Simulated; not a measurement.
# LiCl, BLYP: a self-consistent calculation at fixed positions

Program: an electronic-structure code (development build), plane waves with its own PAW datasets. The cell is a known structure type with other elements put in, at an estimated volume, with no exact symmetry. It was generated, and needn't be a real material.

## Input

Lengths are in Å, energies in eV and positions fractional. Keys for the starting density, mixing and convergence are left out.

```yaml
crystal:
  lattice:
    - [0.00458905, 2.40068137, 2.36136997]
    - [2.40087543, 0.01248202, 2.35347601]
    - [2.41490298, 2.40681595, -0.00154652]
  atoms:
    - { symbol: Li, position: [0.995762, 0.988107, 0.020472] }
    - { symbol: Cl, position: [0.472891, 0.512728, 0.475275] }
kpoints:
  mp_grid: { grid: [6, 7, 6], shift: [0.0, 0.0, 0.0] }
magnetization:
  spin_polarized: false
scf:
  occupations: { method: tetrahedron }
  lower_state_search: "off"
hamiltonian:
  pseudopotentials: { kind: paw }
  xc: blyp
basis:
  ecutwfc: 420
```

## Result

- Free energy: -1293.0355 eV per cell, -646.5177 eV per atom (its zero depends on the PAW datasets)
- Valence electrons: 10
- k-points at the start of the run: 128
- Spin: not polarised

Electrons near each atom are the smooth valence density's integral over a sphere (radii in Å: Li 1.40, Cl 1.28). The spheres may overlap, only waves up to 11 Å⁻¹ are summed, and the values aren't ionic charges.

| Atom | Electrons |
|---|---|
| Li 1 | 3.18 |
| Cl 2 | 6.38 |

Long-wave Fourier components of the smooth valence density, as its integral over the cell times exp(-iG·r), in electrons:

| h k l | d, Å | Re | Im |
|---|---|---|---|
| 0 0 1 | 2.764 | -1.36 | -0.74 |
| 1 1 1 | 2.762 | -1.28 | -0.84 |
| 1 0 0 | 2.755 | -1.32 | -0.50 |
| 0 1 0 | 2.743 | -1.34 | 0.39 |
| 0 1 1 | 2.405 | 4.05 | 0.09 |
| 1 0 1 | 2.397 | 3.90 | 0.59 |
| 1 1 0 | 2.358 | 3.91 | 0.37 |
| 1 1 2 | 1.705 | 1.96 | 0.05 |
| 1 -1 0 | 1.692 | 1.97 | 0.10 |
| 1 0 -1 | 1.687 | 1.96 | 0.22 |
| 2 1 1 | 1.683 | 1.91 | 0.25 |
| 1 2 1 | 1.681 | 1.95 | 0.17 |
| 0 1 -1 | 1.679 | 1.91 | 0.13 |
| 0 1 2 | 1.452 | 1.04 | -0.26 |

This state isn't known to be the ground state.
